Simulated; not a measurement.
# F10Cd5, LDA: a self-consistent calculation at fixed positions

Program: an electronic-structure code (development build), plane waves with its own PAW datasets. The cell is a known structure type with other elements put in, at an estimated volume. It was generated, and needn't be a real material.

## Input

Lengths are in Å, energies in eV and positions fractional. Keys for the starting density, mixing and convergence are left out.

```yaml
crystal:
  lattice:
    - [3.136634, 0.0, 0.0]
    - [-1.568317, 2.716406, 0.0]
    - [-1.568317, 0.905466, 25.282947]
  atoms:
    - { symbol: F, position: [0.34997, 0.65003, 0.05001] }
    - { symbol: F, position: [0.65003, 0.34997, 0.94999] }
    - { symbol: Cd, position: [0.0, 0.0, 0.0] }
    - { symbol: F, position: [0.08333, 0.91667, 0.24999] }
    - { symbol: F, position: [0.91667, 0.08333, 0.75001] }
    - { symbol: F, position: [0.78337, 0.21663, 0.35001] }
    - { symbol: F, position: [0.21663, 0.78337, 0.64999] }
    - { symbol: Cd, position: [0.46663, 0.53337, 0.39999] }
    - { symbol: Cd, position: [0.53337, 0.46663, 0.60001] }
    - { symbol: F, position: [0.15, 0.85, 0.45] }
    - { symbol: F, position: [0.85, 0.15, 0.55] }
    - { symbol: F, position: [0.7167, 0.2833, 0.15] }
    - { symbol: F, position: [0.2833, 0.7167, 0.85] }
    - { symbol: Cd, position: [0.39997, 0.60003, 0.20001] }
    - { symbol: Cd, position: [0.60003, 0.39997, 0.79999] }
kpoints:
  mp_grid: { grid: [7, 7, 1], shift: [0.0, 0.0, 0.5] }
magnetization:
  spin_polarized: false
scf:
  occupations: { method: fermi_dirac, width: 0.0555 }
  lower_state_search: "off"
hamiltonian:
  pseudopotentials: { kind: paw }
  xc: lda
basis:
  ecutwfc: 420
```

## Result

- Free energy: -48527.6892 eV per cell, -3235.1793 eV per atom (its zero depends on the PAW datasets)
- Energy extrapolated to zero smearing: -48527.6892 eV per cell
- Valence electrons: 170
- k-points at the start of the run: 16
- Spin: not polarised

Electrons near each atom are the smooth valence density's integral over a sphere (radii in Å: F 0.96, Cd 1.40). The spheres may overlap, only waves up to 11 Å⁻¹ are summed, and the values aren't ionic charges.

| Atom | Electrons |
|---|---|
| F 1 | 6.66 |
| F 2 | 6.66 |
| Cd 3 | 18.84 |
| F 4 | 6.66 |
| F 5 | 6.66 |
| F 6 | 6.66 |
| F 7 | 6.66 |
| Cd 8 | 18.84 |
| Cd 9 | 18.84 |
| F 10 | 6.66 |
| F 11 | 6.66 |
| F 12 | 6.66 |
| F 13 | 6.66 |
| Cd 14 | 18.84 |
| Cd 15 | 18.84 |

Long-wave Fourier components of the smooth valence density, as its integral over the cell times exp(-iG·r), in electrons:

| h k l | d, Å | Re | Im |
|---|---|---|---|
| 0 0 5 | 5.057 | 84.4 | 0.00 |
| 0 0 7 | 3.612 | -0.03 | 0.00 |
| 0 0 8 | 3.160 | 0.02 | 0.00 |
| 1 0 0 | 2.715 | -23.3 | 0.00 |
| 0 1 0 | 2.715 | -23.3 | 0.00 |
| 1 -1 -1 | 2.715 | -23.4 | 0.00 |
| 1 0 -1 | 2.709 | 23.1 | 0.00 |
| 0 1 1 | 2.709 | 23.1 | 0.00 |
| 1 -1 0 | 2.709 | 23.1 | 0.00 |
| 0 1 -1 | 2.689 | 0.98 | 0.00 |
| 1 0 1 | 2.689 | 0.98 | 0.00 |
| 1 -1 -2 | 2.689 | 1.00 | 0.00 |
| 1 0 -2 | 2.674 | 16.0 | 0.00 |
| 0 1 2 | 2.674 | 16.0 | 0.00 |

This state isn't known to be the ground state.
